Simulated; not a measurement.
# Fe4Pr4Mn2, a composed functional: a self-consistent calculation at fixed positions

Program: an electronic-structure code (development build), plane waves with its own PAW datasets. The cell is a known structure type with other elements put in, at an estimated volume. It was generated, and needn't be a real material.

## Input

Lengths are in Å, energies in eV and positions fractional. Keys for the starting density, mixing and convergence are left out.

```yaml
crystal:
  lattice:
    - [4.80465843, 2.80868445, 0.0]
    - [4.80465843, -2.80868445, 0.0]
    - [1.86514889, 0.0, -7.54237775]
  atoms:
    - { symbol: Fe, position: [0.28106, 0.99858, 0.99405] }
    - { symbol: Fe, position: [0.00142, 0.71894, 0.50595] }
    - { symbol: Fe, position: [0.71894, 0.00142, 0.00595] }
    - { symbol: Fe, position: [0.99858, 0.28106, 0.49405] }
    - { symbol: Pr, position: [0.50019, 0.20831, 0.64571] }
    - { symbol: Pr, position: [0.79169, 0.49981, 0.85429] }
    - { symbol: Pr, position: [0.49981, 0.79169, 0.35429] }
    - { symbol: Pr, position: [0.20831, 0.50019, 0.14571] }
    - { symbol: Mn, position: [0.1252, 0.8748, 0.75] }
    - { symbol: Mn, position: [0.8748, 0.1252, 0.25] }
kpoints:
  mp_grid: { grid: [4, 4, 3], shift: [0.0, 0.0, 0.0] }
magnetization:
  spin_polarized: false
scf:
  occupations: { method: fermi_dirac }
  lower_state_search: "off"
hamiltonian:
  pseudopotentials: { kind: paw }
  xc: { exchange: pbe, correlation: pbe }
basis:
  ecutwfc: 420
```

## Result

- Free energy: -53453.4109 eV per cell, -5345.3411 eV per atom (its zero depends on the PAW datasets)
- Energy extrapolated to zero smearing: -53452.5210 eV per cell
- Valence electrons: 146
- k-points at the start of the run: 17
- Spin: not polarised

Electrons near each atom are the smooth valence density's integral over a sphere (radii in Å: Fe 1.40, Pr 1.40, Mn 1.40). The spheres may overlap, only waves up to 11 Å⁻¹ are summed, and the values aren't ionic charges.

| Atom | Electrons |
|---|---|
| Fe 1 | 15.66 |
| Fe 2 | 15.66 |
| Fe 3 | 15.66 |
| Fe 4 | 15.66 |
| Pr 5 | 10.47 |
| Pr 6 | 10.47 |
| Pr 7 | 10.47 |
| Pr 8 | 10.47 |
| Mn 9 | 14.34 |
| Mn 10 | 14.34 |

Long-wave Fourier components of the smooth valence density, as its integral over the cell times exp(-iG·r), in electrons:

| h k l | d, Å | Re | Im |
|---|---|---|---|
| 0 1 0 | 4.812 | 27.2 | 0.00 |
| 1 0 0 | 4.812 | 27.2 | 0.00 |
| 1 1 0 | 4.664 | 6.09 | 0.00 |
| 0 1 1 | 4.306 | 13.6 | 0.00 |
| 1 0 1 | 4.306 | -13.6 | 0.00 |
| 0 1 -1 | 3.847 | 25.6 | 0.00 |
| 1 0 -1 | 3.847 | -25.6 | 0.00 |
| 0 0 2 | 3.771 | 20.1 | 0.00 |
| 1 1 2 | 3.352 | -1.73 | 0.00 |
| 0 1 2 | 3.165 | -3.38 | 0.00 |
| 1 0 2 | 3.165 | -3.38 | 0.00 |
| 1 -1 0 | 2.809 | -14.2 | 0.00 |
| 0 1 -2 | 2.804 | 13.3 | 0.00 |
| 1 0 -2 | 2.804 | 13.3 | 0.00 |

This state isn't known to be the ground state.
